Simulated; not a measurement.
# Cd2Se4O10, PBE: a self-consistent calculation at fixed positions

Program: an electronic-structure code (development build), plane waves with its own PAW datasets. The cell is strained, with displaced atoms. It was generated, and needn't be a real material.

## Input

Lengths are in Å, energies in eV and positions fractional. Keys for the starting density, mixing and convergence are left out.

```yaml
crystal:
  lattice:
    - [4.133442, 5.774518, -0.010208]
    - [4.128491, -5.771008, -0.027742]
    - [3.065796, -0.006834, -5.379486]
  atoms:
    - { symbol: Cd, position: [0.58549, 0.41931, 0.71924] }
    - { symbol: Cd, position: [0.390563, 0.555924, 0.257112] }
    - { symbol: Se, position: [0.278869, 0.012579, 0.37932] }
    - { symbol: Se, position: [0.000461, 0.733594, 0.113741] }
    - { symbol: Se, position: [0.706759, 0.976019, 0.625764] }
    - { symbol: Se, position: [0.00059, 0.282363, 0.919983] }
    - { symbol: O, position: [0.462797, 0.899379, 0.300849] }
    - { symbol: O, position: [0.111692, 0.551437, 0.163783] }
    - { symbol: O, position: [0.498478, 0.053489, 0.763632] }
    - { symbol: O, position: [0.946818, 0.477482, 0.766709] }
    - { symbol: O, position: [0.392035, 0.274208, 0.19346] }
    - { symbol: O, position: [0.700987, 0.604132, 0.331884] }
    - { symbol: O, position: [0.577626, 0.741577, 0.808739] }
    - { symbol: O, position: [0.283523, 0.432296, 0.651323] }
    - { symbol: O, position: [0.099265, 0.906682, 0.227143] }
    - { symbol: O, position: [0.903933, 0.069346, 0.755519] }
kpoints:
  mp_grid: { grid: [3, 3, 4], shift: [0.5, 0.5, 0.0] }
magnetization:
  spin_polarized: false
scf:
  occupations: { method: fermi_dirac }
  lower_state_search: "off"
hamiltonian:
  pseudopotentials: { kind: paw }
  xc: pbe
basis:
  ecutwfc: 420
```

## Result

- Free energy: -44045.2121 eV per cell, -2752.8258 eV per atom (its zero depends on the PAW datasets)
- Energy extrapolated to zero smearing: -44045.2121 eV per cell
- Valence electrons: 164
- k-points at the start of the run: 19
- Spin: not polarised

Electrons near each atom are the smooth valence density's integral over a sphere (radii in Å: Cd 1.40, Se 1.40, O 0.95). The spheres may overlap, only waves up to 11 Å⁻¹ are summed, and the values aren't ionic charges.

| Atom | Electrons |
|---|---|
| Cd 1 | 18.58 |
| Cd 2 | 18.72 |
| Se 3 | 16.27 |
| Se 4 | 16.37 |
| Se 5 | 17.04 |
| Se 6 | 15.65 |
| O 7 | 5.61 |
| O 8 | 5.70 |
| O 9 | 5.60 |
| O 10 | 5.70 |
| O 11 | 5.81 |
| O 12 | 5.63 |
| O 13 | 6.04 |
| O 14 | 5.60 |
| O 15 | 5.87 |
| O 16 | 5.62 |

Long-wave Fourier components of the smooth valence density, as its integral over the cell times exp(-iG·r), in electrons:

| h k l | d, Å | Re | Im |
|---|---|---|---|
| 1 0 0 | 6.091 | -11.8 | -6.82 |
| 0 1 0 | 6.078 | -10.5 | 3.11 |
| 1 -1 0 | 5.773 | 8.90 | 3.01 |
| 0 0 1 | 5.365 | -0.29 | -1.43 |
| 0 1 1 | 5.291 | 16.4 | 1.05 |
| 1 0 1 | 5.285 | -13.9 | -5.24 |
| 1 1 1 | 4.055 | 1.66 | -2.01 |
| 1 -1 -1 | 3.936 | 13.9 | 5.91 |
| 1 -1 1 | 3.924 | -26.1 | -0.90 |
| 1 1 0 | 3.580 | 5.33 | 4.46 |
| 2 -1 0 | 3.393 | -25.4 | 0.63 |
| 1 -2 0 | 3.387 | -23.9 | -1.92 |
| 1 0 -1 | 3.379 | 66.9 | 0.92 |
| 0 1 -1 | 3.373 | -43.6 | -2.37 |

This state isn't known to be the ground state.
